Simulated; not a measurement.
# O6K4C2, a composed functional: a self-consistent calculation at fixed positions

Program: an electronic-structure code (development build), plane waves with its own PAW datasets. The cell matches entry 2107219 of the Crystallography Open Database, at 1.040 times its volume per atom.

## Input

Lengths are in Å, energies in eV and positions fractional. Keys for the starting density, mixing and convergence are left out.

```yaml
crystal:
  lattice:
    - [5.750663, 0.0, 0.0]
    - [2.875331, -5.02613, 0.0]
    - [0.842039, 0.0, -7.06154]
  atoms:
    - { symbol: O, position: [0.202, 0.596, 0.25] }
    - { symbol: O, position: [0.798, 0.404, 0.75] }
    - { symbol: K, position: [0.332, 0.336, 0.75] }
    - { symbol: K, position: [0.668, 0.664, 0.25] }
    - { symbol: O, position: [0.573, 0.21, 0.293] }
    - { symbol: O, position: [0.217, 0.21, 0.207] }
    - { symbol: O, position: [0.427, 0.79, 0.707] }
    - { symbol: O, position: [0.783, 0.79, 0.793] }
    - { symbol: K, position: [0.0, 0.0, 0.5] }
    - { symbol: K, position: [0.0, 0.0, 0.0] }
    - { symbol: C, position: [0.333, 0.334, 0.25] }
    - { symbol: C, position: [0.667, 0.666, 0.75] }
kpoints:
  mp_grid: { grid: [4, 4, 3], shift: [0.0, 0.0, 0.5] }
magnetization:
  spin_polarized: false
scf:
  occupations: { method: fermi_dirac }
  lower_state_search: "off"
hamiltonian:
  pseudopotentials: { kind: paw }
  xc: { exchange: pbe, correlation: pbe }
basis:
  ecutwfc: 420
```

## Result

- Free energy: -10063.9726 eV per cell, -838.6644 eV per atom (its zero depends on the PAW datasets)
- Energy extrapolated to zero smearing: -10063.9726 eV per cell
- Valence electrons: 80
- k-points at the start of the run: 17
- Spin: not polarised

Electrons near each atom are the smooth valence density's integral over a sphere (radii in Å: O 0.95, K 1.40, C 1.06). The spheres may overlap, only waves up to 11 Å⁻¹ are summed, and the values aren't ionic charges.

| Atom | Electrons |
|---|---|
| O 1 | 5.91 |
| O 2 | 5.91 |
| K 3 | 7.82 |
| K 4 | 7.82 |
| O 5 | 5.98 |
| O 6 | 5.98 |
| O 7 | 5.98 |
| O 8 | 5.98 |
| K 9 | 7.86 |
| K 10 | 7.86 |
| C 11 | 6.04 |
| C 12 | 6.04 |

Long-wave Fourier components of the smooth valence density, as its integral over the cell times exp(-iG·r), in electrons:

| h k l | d, Å | Re | Im |
|---|---|---|---|
| 0 1 0 | 5.026 | 0.24 | 0.00 |
| 1 0 0 | 4.965 | -0.17 | 0.00 |
| 1 1 0 | 4.965 | -0.17 | 0.00 |
| 1 0 1 | 4.274 | -5.91 | 0.00 |
| 1 1 1 | 4.274 | 5.91 | 0.00 |
| 0 1 1 | 4.095 | -7.31 | 0.00 |
| 0 1 -1 | 4.095 | 7.31 | 0.00 |
| 1 0 -1 | 3.878 | 12.1 | 0.00 |
| 1 1 -1 | 3.878 | -12.1 | 0.00 |
| 0 0 2 | 3.531 | -31.9 | 0.00 |
| 1 0 2 | 3.028 | 13.2 | 0.00 |
| 1 1 2 | 3.028 | 13.2 | 0.00 |
| 1 2 0 | 2.890 | 19.1 | 0.00 |
| 1 -1 0 | 2.890 | 19.1 | 0.00 |

This state isn't known to be the ground state.
